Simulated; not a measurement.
# C3Ti2Ho2, r2SCAN: a self-consistent calculation at fixed positions

Program: an electronic-structure code (development build), plane waves with its own PAW datasets. The cell is a known structure type with other elements put in, then strained and with its atoms displaced. It was generated, and needn't be a real material.

## Input

Lengths are in Å, energies in eV and positions fractional. Keys for the starting density, mixing and convergence are left out.

```yaml
crystal:
  lattice:
    - [-0.026725, 3.30978, -0.059484]
    - [5.708811, -1.701639, 0.018075]
    - [2.054522, 0.077523, -5.232213]
  atoms:
    - { symbol: C, position: [0.806374, 0.500532, 0.704351] }
    - { symbol: C, position: [0.292563, 0.534312, 0.288164] }
    - { symbol: C, position: [0.972233, 0.988539, 0.030092] }
    - { symbol: Ti, position: [0.019735, 0.261974, 0.689574] }
    - { symbol: Ti, position: [0.866836, 0.713629, 0.327627] }
    - { symbol: Ho, position: [0.426503, 0.798688, 0.834282] }
    - { symbol: Ho, position: [0.595033, 0.193441, 0.188311] }
kpoints:
  mp_grid: { grid: [6, 4, 4], shift: [0.0, 0.5, 0.0] }
magnetization:
  spin_polarized: false
scf:
  occupations: { method: fermi_dirac, width: 0.0748 }
  lower_state_search: standard
hamiltonian:
  pseudopotentials: { kind: paw }
  xc: r2scan
basis:
  ecutwfc: 500
```

## Result

- Free energy: -28420.0091 eV per cell, -4060.0013 eV per atom (its zero depends on the PAW datasets)
- Energy extrapolated to zero smearing: -28419.7742 eV per cell
- Valence electrons: 78
- k-points at the start of the run: 48
- Spin: not polarised

Electrons near each atom are the smooth valence density's integral over a sphere (radii in Å: C 1.06, Ti 1.40, Ho 1.40). The spheres may overlap, only waves up to 11 Å⁻¹ are summed, and the values aren't ionic charges.

| Atom | Electrons |
|---|---|
| C 1 | 3.94 |
| C 2 | 3.86 |
| C 3 | 4.14 |
| Ti 4 | 11.69 |
| Ti 5 | 12.01 |
| Ho 6 | 19.13 |
| Ho 7 | 19.08 |

Long-wave Fourier components of the smooth valence density, as its integral over the cell times exp(-iG·r), in electrons:

| h k l | d, Å | Re | Im |
|---|---|---|---|
| 0 1 0 | 5.295 | 5.11 | 1.07 |
| 0 0 1 | 5.225 | 8.98 | -1.37 |
| 0 1 1 | 4.678 | 0.07 | 0.94 |
| 1 -1 0 | 3.183 | -14.6 | 3.75 |
| 0 1 -1 | 3.180 | 18.6 | 1.62 |
| 1 0 0 | 3.132 | -8.50 | 6.73 |
| 1 0 1 | 2.874 | 0.40 | 1.24 |
| 0 2 1 | 2.816 | -21.4 | 1.04 |
| 1 -1 -1 | 2.815 | 14.0 | 4.89 |
| 0 1 2 | 2.784 | -27.2 | 2.14 |
| 0 2 0 | 2.648 | -25.6 | -3.48 |
| 1 -1 1 | 2.631 | -28.8 | -0.17 |
| 0 0 2 | 2.613 | -24.6 | 1.96 |
| 1 0 -1 | 2.532 | -23.7 | -4.60 |

This state isn't known to be the ground state.
